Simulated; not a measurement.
# Si2Zn2S8Li4, r2SCAN: a self-consistent calculation at fixed positions

Program: an electronic-structure code (development build), plane waves with its own PAW datasets. The cell is a known structure type with other elements put in, then strained and with its atoms displaced. It was generated, and needn't be a real material.

## Input

Lengths are in Å, energies in eV and positions fractional. Keys for the starting density, mixing and convergence are left out.

```yaml
crystal:
  lattice:
    - [6.103678, -0.024759, 0.093609]
    - [-0.026002, 6.497614, 0.012964]
    - [0.023987, 0.015937, 7.727745]
  atoms:
    - { symbol: Si, position: [0.817623, 0.316205, 0.01792] }
    - { symbol: Si, position: [0.306216, 0.683911, 0.520749] }
    - { symbol: Zn, position: [0.309418, 0.161802, 0.769795] }
    - { symbol: Zn, position: [0.807176, 0.814839, 0.2557] }
    - { symbol: S, position: [0.169523, 0.318975, 0.022466] }
    - { symbol: S, position: [0.678906, 0.680366, 0.512422] }
    - { symbol: S, position: [0.686427, 0.176876, 0.784829] }
    - { symbol: S, position: [0.171093, 0.819486, 0.292641] }
    - { symbol: S, position: [0.716383, 0.637291, 0.022641] }
    - { symbol: S, position: [0.191523, 0.355171, 0.534531] }
    - { symbol: S, position: [0.698063, 0.156641, 0.254534] }
    - { symbol: S, position: [0.187163, 0.832379, 0.754555] }
    - { symbol: Li, position: [0.314553, 0.166749, 0.295966] }
    - { symbol: Li, position: [0.79745, 0.834788, 0.781174] }
    - { symbol: Li, position: [0.325085, 0.665609, 0.996809] }
    - { symbol: Li, position: [0.815429, 0.324168, 0.492567] }
kpoints:
  mp_grid: { grid: [3, 3, 3], shift: [0.0, 0.0, 0.5] }
magnetization:
  spin_polarized: false
scf:
  occupations: { method: fermi_dirac, width: 0.1456 }
  lower_state_search: "off"
hamiltonian:
  pseudopotentials: { kind: paw }
  xc: r2scan
basis:
  ecutwfc: 500
```

## Result

- Free energy: -16014.6057 eV per cell, -1000.9129 eV per atom (its zero depends on the PAW datasets)
- Energy extrapolated to zero smearing: -16014.6057 eV per cell
- Valence electrons: 92
- k-points at the start of the run: 14
- Spin: not polarised

Electrons near each atom are the smooth valence density's integral over a sphere (radii in Å: Si 1.40, Zn 1.40, S 1.32, Li 1.40). The spheres may overlap, only waves up to 11 Å⁻¹ are summed, and the values aren't ionic charges.

| Atom | Electrons |
|---|---|
| Si 1 | 3.81 |
| Si 2 | 3.69 |
| Zn 3 | 11.51 |
| Zn 4 | 11.67 |
| S 5 | 5.49 |
| S 6 | 5.43 |
| S 7 | 5.48 |
| S 8 | 5.51 |
| S 9 | 5.54 |
| S 10 | 5.46 |
| S 11 | 5.49 |
| S 12 | 5.52 |
| Li 13 | 2.95 |
| Li 14 | 3.06 |
| Li 15 | 2.85 |
| Li 16 | 2.98 |

Long-wave Fourier components of the smooth valence density, as its integral over the cell times exp(-iG·r), in electrons:

| h k l | d, Å | Re | Im |
|---|---|---|---|
| 0 0 1 | 7.726 | 0.51 | 0.08 |
| 0 1 0 | 6.497 | 6.76 | 0.69 |
| 1 0 0 | 6.103 | 1.43 | 0.83 |
| 0 1 1 | 4.983 | 14.0 | -2.45 |
| 0 1 -1 | 4.963 | -13.9 | -4.66 |
| 1 0 1 | 4.833 | 16.7 | -4.84 |
| 1 0 -1 | 4.747 | -16.2 | 8.04 |
| 1 -1 0 | 4.467 | 11.7 | -5.81 |
| 1 1 0 | 4.431 | -13.4 | 4.02 |
| 1 -1 1 | 3.885 | 6.38 | -3.95 |
| 1 1 1 | 3.871 | 5.64 | -2.22 |
| 0 0 2 | 3.863 | -14.8 | 4.18 |
| 1 -1 -1 | 3.849 | -5.47 | 2.36 |
| 1 1 -1 | 3.817 | -7.51 | 1.15 |

This state isn't known to be the ground state.
